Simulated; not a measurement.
# NiHfSn, PBE: a self-consistent calculation at fixed positions

Program: an electronic-structure code (development build), plane waves with its own PAW datasets. The cell is a crystal's, with a point defect. It was generated, and needn't be a real material.

## Input

Lengths are in Å, energies in eV and positions fractional. Keys for the starting density, mixing and convergence are left out.

```yaml
crystal:
  lattice:
    - [0.073483, 3.159525, 3.032781]
    - [3.203811, 0.007148, 3.099116]
    - [3.193362, 3.21541, 0.017598]
  atoms:
    - { symbol: Ni, position: [0.528915, 0.485956, 0.456143] }
    - { symbol: Hf, position: [0.227886, 0.28988, 0.243247] }
    - { symbol: Sn, position: [0.977294, 0.078605, 0.989831] }
kpoints:
  mp_grid: { grid: [5, 5, 5], shift: [0.0, 0.0, 0.0] }
magnetization:
  spin_polarized: false
scf:
  occupations: { method: fermi_dirac }
  lower_state_search: "off"
hamiltonian:
  pseudopotentials: { kind: paw }
  xc: pbe
basis:
  ecutwfc: 420
```

## Result

- Free energy: -27584.1772 eV per cell, -9194.7257 eV per atom (its zero depends on the PAW datasets)
- Energy extrapolated to zero smearing: -27584.1421 eV per cell
- Valence electrons: 58
- k-points at the start of the run: 63
- Spin: not polarised

Electrons near each atom are the smooth valence density's integral over a sphere (radii in Å: Ni 1.38, Hf 1.40, Sn 1.40). The spheres may overlap, only waves up to 11 Å⁻¹ are summed, and the values aren't ionic charges.

| Atom | Electrons |
|---|---|
| Ni 1 | 17.61 |
| Hf 2 | 24.22 |
| Sn 3 | 12.59 |

Long-wave Fourier components of the smooth valence density, as its integral over the cell times exp(-iG·r), in electrons:

| h k l | d, Å | Re | Im |
|---|---|---|---|
| 1 1 1 | 3.654 | -4.11 | 14.0 |
| 0 1 0 | 3.646 | -11.2 | -24.6 |
| 0 0 1 | 3.626 | -3.94 | -22.7 |
| 1 0 0 | 3.542 | -2.53 | -14.9 |
| 1 0 1 | 3.183 | 4.56 | -0.19 |
| 0 1 1 | 3.160 | 3.18 | 5.16 |
| 1 1 0 | 3.056 | 3.96 | -2.18 |
| 1 1 2 | 2.266 | 30.1 | 3.37 |
| 1 2 1 | 2.228 | 28.2 | -5.47 |
| 0 1 -1 | 2.222 | 29.3 | -9.23 |
| 1 -1 0 | 2.220 | 28.3 | 5.67 |
| 2 1 1 | 2.187 | 30.3 | 0.09 |
| 1 0 -1 | 2.168 | 29.0 | -3.20 |
| 1 0 2 | 1.925 | -7.29 | 8.95 |

This state isn't known to be the ground state.
